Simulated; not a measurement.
# As2AgMoPt, r2SCAN: a self-consistent calculation at fixed positions

Program: an electronic-structure code (development build), plane waves with its own PAW datasets. The cell is a crystal's, with a point defect. It was generated, and needn't be a real material.

## Input

Lengths are in Å, energies in eV and positions fractional. Keys for the starting density, mixing and convergence are left out.

```yaml
crystal:
  lattice:
    - [1.824333, 3.129587, -0.015016]
    - [-1.800839, 3.116023, -0.011955]
    - [-0.014153, -2.114021, 7.4339]
  atoms:
    - { symbol: As, position: [0.133955, 0.132433, 0.372717] }
    - { symbol: As, position: [0.863346, 0.89396, 0.607019] }
    - { symbol: Ag, position: [0.0105, 0.996824, 0.000844] }
    - { symbol: Mo, position: [0.502348, 0.487831, 0.498664] }
    - { symbol: Pt, position: [0.20264, 0.360527, 0.772812] }
kpoints:
  mp_grid: { grid: [6, 6, 3], shift: [0.5, 0.5, 0.5] }
magnetization:
  spin_polarized: false
scf:
  occupations: { method: fermi_dirac }
  lower_state_search: "off"
hamiltonian:
  pseudopotentials: { kind: paw }
  xc: r2scan
basis:
  ecutwfc: 500
```

## Result

- Free energy: -34830.8469 eV per cell, -6966.1694 eV per atom (its zero depends on the PAW datasets)
- Energy extrapolated to zero smearing: -34830.8069 eV per cell
- Valence electrons: 81
- k-points at the start of the run: 54
- Spin: not polarised

Electrons near each atom are the smooth valence density's integral over a sphere (radii in Å: As 1.40, Ag 1.40, Mo 1.40, Pt 1.40). The spheres may overlap, only waves up to 11 Å⁻¹ are summed, and the values aren't ionic charges.

| Atom | Electrons |
|---|---|
| As 1 | 14.94 |
| As 2 | 15.71 |
| Ag 3 | 18.12 |
| Mo 4 | 14.11 |
| Pt 5 | 17.44 |

Long-wave Fourier components of the smooth valence density, as its integral over the cell times exp(-iG·r), in electrons:

| h k l | d, Å | Re | Im |
|---|---|---|---|
| 0 0 1 | 7.425 | -13.1 | 14.7 |
| 0 0 2 | 3.712 | 13.8 | 4.00 |
| 1 0 0 | 3.112 | 21.6 | -11.4 |
| 1 1 -1 | 3.096 | 21.7 | 7.88 |
| 0 1 0 | 3.094 | 12.6 | -10.2 |
| 1 0 -1 | 3.032 | 11.0 | -5.68 |
| 0 1 -1 | 3.011 | 9.51 | 6.94 |
| 1 1 0 | 3.000 | 9.83 | 4.20 |
| 1 1 -2 | 2.734 | 10.2 | 2.56 |
| 1 0 1 | 2.732 | 9.89 | -0.63 |
| 0 1 1 | 2.722 | 6.49 | -6.14 |
| 1 0 -2 | 2.576 | -12.7 | 8.73 |
| 0 1 -2 | 2.562 | -2.24 | 10.6 |
| 1 1 1 | 2.547 | -11.7 | -8.73 |

This state isn't known to be the ground state.
